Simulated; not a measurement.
# DyRu2Si2, r2SCAN: a self-consistent calculation at fixed positions

Program: an electronic-structure code (development build), plane waves with its own PAW datasets. The cell is a known structure type with other elements put in, at an estimated volume. It was generated, and needn't be a real material.

## Input

Lengths are in Å, energies in eV and positions fractional. Keys for the starting density, mixing and convergence are left out.

```yaml
crystal:
  lattice:
    - [0.0, 4.141719, 0.0]
    - [4.141719, 0.0, 0.0]
    - [2.070859, 2.070859, -4.752507]
  atoms:
    - { symbol: Dy, position: [0.0, 0.0, 0.0] }
    - { symbol: Ru, position: [0.75, 0.25, 0.5] }
    - { symbol: Ru, position: [0.25, 0.75, 0.5] }
    - { symbol: Si, position: [0.375, 0.375, 0.25] }
    - { symbol: Si, position: [0.625, 0.625, 0.75] }
kpoints:
  mp_grid: { grid: [5, 5, 4], shift: [0.0, 0.0, 0.5] }
magnetization:
  spin_polarized: false
scf:
  occupations: { method: fermi_dirac }
  lower_state_search: standard
hamiltonian:
  pseudopotentials: { kind: paw }
  xc: r2scan
basis:
  ecutwfc: 500
```

## Result

- Free energy: -23677.5048 eV per cell, -4735.5010 eV per atom (its zero depends on the PAW datasets)
- Energy extrapolated to zero smearing: -23677.3321 eV per cell
- Valence electrons: 60
- k-points at the start of the run: 30
- Spin: not polarised

Electrons near each atom are the smooth valence density's integral over a sphere (radii in Å: Dy 1.40, Ru 1.40, Si 1.40). The spheres may overlap, only waves up to 11 Å⁻¹ are summed, and the values aren't ionic charges.

| Atom | Electrons |
|---|---|
| Dy 1 | 17.82 |
| Ru 2 | 15.51 |
| Ru 3 | 15.51 |
| Si 4 | 4.05 |
| Si 5 | 4.05 |

Long-wave Fourier components of the smooth valence density, as its integral over the cell times exp(-iG·r), in electrons:

| h k l | d, Å | Re | Im |
|---|---|---|---|
| 0 0 1 | 4.753 | -9.92 | 0.00 |
| 0 1 0 | 3.797 | 12.0 | 0.00 |
| 1 0 0 | 3.797 | 12.0 | 0.00 |
| 0 1 1 | 3.797 | 12.0 | 0.00 |
| 1 0 1 | 3.797 | 12.0 | 0.00 |
| 1 1 1 | 2.929 | -4.53 | 0.00 |
| 1 -1 0 | 2.929 | -4.53 | 0.00 |
| 0 1 2 | 2.517 | 11.8 | 0.00 |
| 0 1 -1 | 2.517 | 11.8 | 0.00 |
| 1 0 2 | 2.517 | 11.8 | 0.00 |
| 1 0 -1 | 2.517 | 11.8 | 0.00 |
| 1 1 0 | 2.493 | 26.7 | 0.00 |
| 1 -1 1 | 2.493 | 26.7 | 0.00 |
| 1 -1 -1 | 2.493 | 26.7 | 0.00 |

This state isn't known to be the ground state.
